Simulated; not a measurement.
# PbN2Ir2, a composed functional: a self-consistent calculation at fixed positions

Program: an electronic-structure code (development build), plane waves with its own PAW datasets. The cell is a known structure type with other elements put in, at an estimated volume. It was generated, and needn't be a real material.

## Input

Lengths are in Å, energies in eV and positions fractional. Keys for the starting density, mixing and convergence are left out.

```yaml
crystal:
  lattice:
    - [3.86194251, 3.91424523, 0.0]
    - [3.86194251, -3.91424523, 0.0]
    - [0.0, 0.0, -3.73943118]
  atoms:
    - { symbol: Pb, position: [0.0, 0.0, 0.0] }
    - { symbol: "N", position: [0.25, 0.75, 0.0] }
    - { symbol: "N", position: [0.75, 0.25, 0.0] }
    - { symbol: Ir, position: [0.226, 0.226, 0.5] }
    - { symbol: Ir, position: [0.774, 0.774, 0.5] }
kpoints:
  mp_grid: { grid: [4, 4, 5], shift: [0.5, 0.5, 0.5] }
magnetization:
  spin_polarized: false
scf:
  occupations: { method: cold, width: 0.0503 }
  lower_state_search: "off"
hamiltonian:
  pseudopotentials: { kind: paw }
  xc: { exchange: pbe, correlation: pbe }
basis:
  ecutwfc: 420
```

## Result

- Free energy: -36526.2984 eV per cell, -7305.2597 eV per atom (its zero depends on the PAW datasets)
- Energy extrapolated to zero smearing: -36526.2983 eV per cell
- Valence electrons: 58
- k-points at the start of the run: 18
- Spin: not polarised

Electrons near each atom are the smooth valence density's integral over a sphere (radii in Å: Pb 1.40, N 1.02, Ir 1.40). The spheres may overlap, only waves up to 11 Å⁻¹ are summed, and the values aren't ionic charges.

| Atom | Electrons |
|---|---|
| Pb 1 | 12.92 |
| N 2 | 4.41 |
| N 3 | 4.41 |
| Ir 4 | 15.59 |
| Ir 5 | 15.59 |

Long-wave Fourier components of the smooth valence density, as its integral over the cell times exp(-iG·r), in electrons:

| h k l | d, Å | Re | Im |
|---|---|---|---|
| 0 1 0 | 5.498 | 15.6 | 0.00 |
| 1 0 0 | 5.498 | 15.6 | 0.00 |
| 1 -1 0 | 3.914 | 25.8 | 0.00 |
| 1 1 0 | 3.862 | -5.95 | 0.00 |
| 0 0 1 | 3.739 | -6.96 | 0.00 |
| 0 1 1 | 3.092 | 4.43 | 0.00 |
| 0 1 -1 | 3.092 | 4.43 | 0.00 |
| 1 0 1 | 3.092 | 4.43 | 0.00 |
| 1 0 -1 | 3.092 | 4.43 | 0.00 |
| 0 2 0 | 2.749 | -16.6 | 0.00 |
| 2 0 0 | 2.749 | -16.6 | 0.00 |
| 1 -1 1 | 2.704 | -17.2 | 0.00 |
| 1 -1 -1 | 2.704 | -17.2 | 0.00 |
| 1 1 1 | 2.686 | 29.1 | 0.00 |

This state isn't known to be the ground state.
